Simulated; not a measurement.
# Ir2B2Sn, r2SCAN: a self-consistent calculation at fixed positions

Program: an electronic-structure code (development build), plane waves with its own PAW datasets. The cell is a known structure type with other elements put in, then strained and with its atoms displaced. It was generated, and needn't be a real material.

## Input

Lengths are in Å, energies in eV and positions fractional. Keys for the starting density, mixing and convergence are left out.

```yaml
crystal:
  lattice:
    - [0.075922, 3.646442, -0.014412]
    - [3.748665, 0.075922, 0.087428]
    - [1.804531, 1.878947, -4.518512]
  atoms:
    - { symbol: Ir, position: [0.762831, 0.225385, 0.517247] }
    - { symbol: Ir, position: [0.2538, 0.739388, 0.511773] }
    - { symbol: B, position: [0.357531, 0.393769, 0.237908] }
    - { symbol: B, position: [0.609394, 0.639127, 0.748068] }
    - { symbol: Sn, position: [0.988253, 0.996904, 0.991954] }
kpoints:
  mp_grid: { grid: [5, 5, 4], shift: [0.0, 0.0, 0.0] }
magnetization:
  spin_polarized: false
scf:
  occupations: { method: fermi_dirac }
  lower_state_search: "off"
hamiltonian:
  pseudopotentials: { kind: paw }
  xc: r2scan
basis:
  ecutwfc: 500
```

## Result

- Free energy: -30247.5224 eV per cell, -6049.5045 eV per atom (its zero depends on the PAW datasets)
- Energy extrapolated to zero smearing: -30247.4867 eV per cell
- Valence electrons: 54
- k-points at the start of the run: 51
- Spin: not polarised

Electrons near each atom are the smooth valence density's integral over a sphere (radii in Å: Ir 1.40, B 1.15, Sn 1.40). The spheres may overlap, only waves up to 11 Å⁻¹ are summed, and the values aren't ionic charges.

| Atom | Electrons |
|---|---|
| Ir 1 | 16.70 |
| Ir 2 | 16.70 |
| B 3 | 2.94 |
| B 4 | 3.22 |
| Sn 5 | 12.28 |

Long-wave Fourier components of the smooth valence density, as its integral over the cell times exp(-iG·r), in electrons:

| h k l | d, Å | Re | Im |
|---|---|---|---|
| 0 0 1 | 4.551 | -15.7 | 3.00 |
| 0 1 0 | 3.521 | 7.76 | 0.54 |
| 0 1 1 | 3.406 | 6.01 | 0.74 |
| 1 0 1 | 3.394 | 5.51 | 0.90 |
| 1 0 0 | 3.372 | 7.26 | 0.40 |
| 1 1 1 | 2.667 | -8.22 | 1.75 |
| 1 -1 0 | 2.559 | -7.51 | 3.58 |
| 0 1 -1 | 2.413 | 6.82 | -0.55 |
| 1 0 2 | 2.342 | 8.20 | 1.06 |
| 1 1 0 | 2.328 | 21.0 | 1.42 |
| 1 0 -1 | 2.321 | 7.20 | 0.22 |
| 0 1 2 | 2.304 | 7.38 | 0.71 |
| 0 0 2 | 2.276 | 18.5 | -2.12 |
| 1 1 2 | 2.274 | 20.2 | -0.57 |

This state isn't known to be the ground state.
